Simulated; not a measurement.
# BaF6Cr, LDA with spin-orbit coupling: a self-consistent calculation at fixed positions

Program: an electronic-structure code (development build), plane waves with its own PAW datasets. The cell is strained, with displaced atoms. It was generated, and needn't be a real material.

## Input

Lengths are in Å, energies in eV and positions fractional. Keys for the starting density, mixing and convergence are left out.

```yaml
crystal:
  lattice:
    - [3.797143, 2.04546, 2.538124]
    - [-3.728138, 2.248898, 2.250949]
    - [0.210685, -4.181709, 2.294369]
  atoms:
    - { symbol: Ba, position: [0.478822, 0.511144, 0.499385] }
    - { symbol: F, position: [0.257887, 0.907946, 0.278832] }
    - { symbol: F, position: [0.230706, 0.262989, 0.896083] }
    - { symbol: F, position: [0.930593, 0.275312, 0.262816] }
    - { symbol: F, position: [0.756737, 0.108295, 0.73724] }
    - { symbol: F, position: [0.076558, 0.713872, 0.750481] }
    - { symbol: F, position: [0.735522, 0.734058, 0.1012] }
    - { symbol: Cr, position: [0.018312, 0.971873, 0.998199], spin: 3, spin_axis: [0.04413, -0.87585, 0.48055] }
kpoints:
  mp_grid: { grid: [4, 4, 4], shift: [0.5, 0.0, 0.5] }
magnetization:
  noncollinear: true
  spin_orbit: true
scf:
  occupations: { method: fermi_dirac }
hamiltonian:
  pseudopotentials: { kind: paw_fr }
  xc: lda
basis:
  ecutwfc: 420
```

## Result

- Free energy: -13876.6256 eV per cell, -1734.5782 eV per atom (its zero depends on the PAW datasets)
- Energy extrapolated to zero smearing: -13876.5509 eV per cell
- Valence electrons: 66
- k-points at the start of the run: 64
- Spin: spinor wavefunctions
- Total spin moment of the cell: about (-1.2, -0.7, 1.4) μB

Electrons near each atom are the smooth valence density's integral over a sphere (radii in Å: Ba 1.40, F 0.96, Cr 1.40). The spheres may overlap, only waves up to 11 Å⁻¹ are summed, and the values aren't ionic charges. The spin moments are the program's own, under a smooth weight round each atom that overlaps its neighbours', so an atom can show some of a neighbour's spin and they needn't add up to the total.

| Atom | Electrons | Spin moment (x, y, z), μB |
|---|---|---|
| Ba 1 | 7.28 | 0.00, 0.00, 0.00 |
| F 2 | 6.69 | -0.10, -0.06, 0.12 |
| F 3 | 6.69 | -0.10, -0.06, 0.12 |
| F 4 | 6.68 | -0.07, -0.04, 0.08 |
| F 5 | 6.63 | -0.04, -0.02, 0.04 |
| F 6 | 6.81 | -0.17, -0.11, 0.21 |
| F 7 | 6.68 | -0.09, -0.05, 0.10 |
| Cr 8 | 15.66 | -1.01, -0.62, 1.24 |

Long-wave Fourier components of the smooth valence density, as its integral over the cell times exp(-iG·r), in electrons:

| h k l | d, Å | Re | Im |
|---|---|---|---|
| 1 0 0 | 4.908 | 16.9 | -2.26 |
| 0 1 0 | 4.710 | 11.8 | 1.64 |
| 0 0 1 | 4.630 | 13.3 | 0.25 |
| 0 1 -1 | 3.765 | 10.3 | 2.19 |
| 1 -1 0 | 3.749 | 12.0 | -0.35 |
| 1 0 -1 | 3.587 | 13.7 | -1.34 |
| 1 0 1 | 3.185 | 13.4 | 1.05 |
| 1 1 0 | 3.130 | 11.4 | -1.10 |
| 1 -1 1 | 3.057 | 14.4 | -2.99 |
| 0 1 1 | 2.976 | 12.6 | 1.18 |
| 1 1 -1 | 2.922 | 15.7 | -0.43 |
| 1 -1 -1 | 2.789 | 15.4 | -1.85 |
| 2 0 0 | 2.454 | -3.28 | -2.65 |
| 2 -1 0 | 2.356 | -9.45 | -2.52 |

This state isn't known to be the ground state.
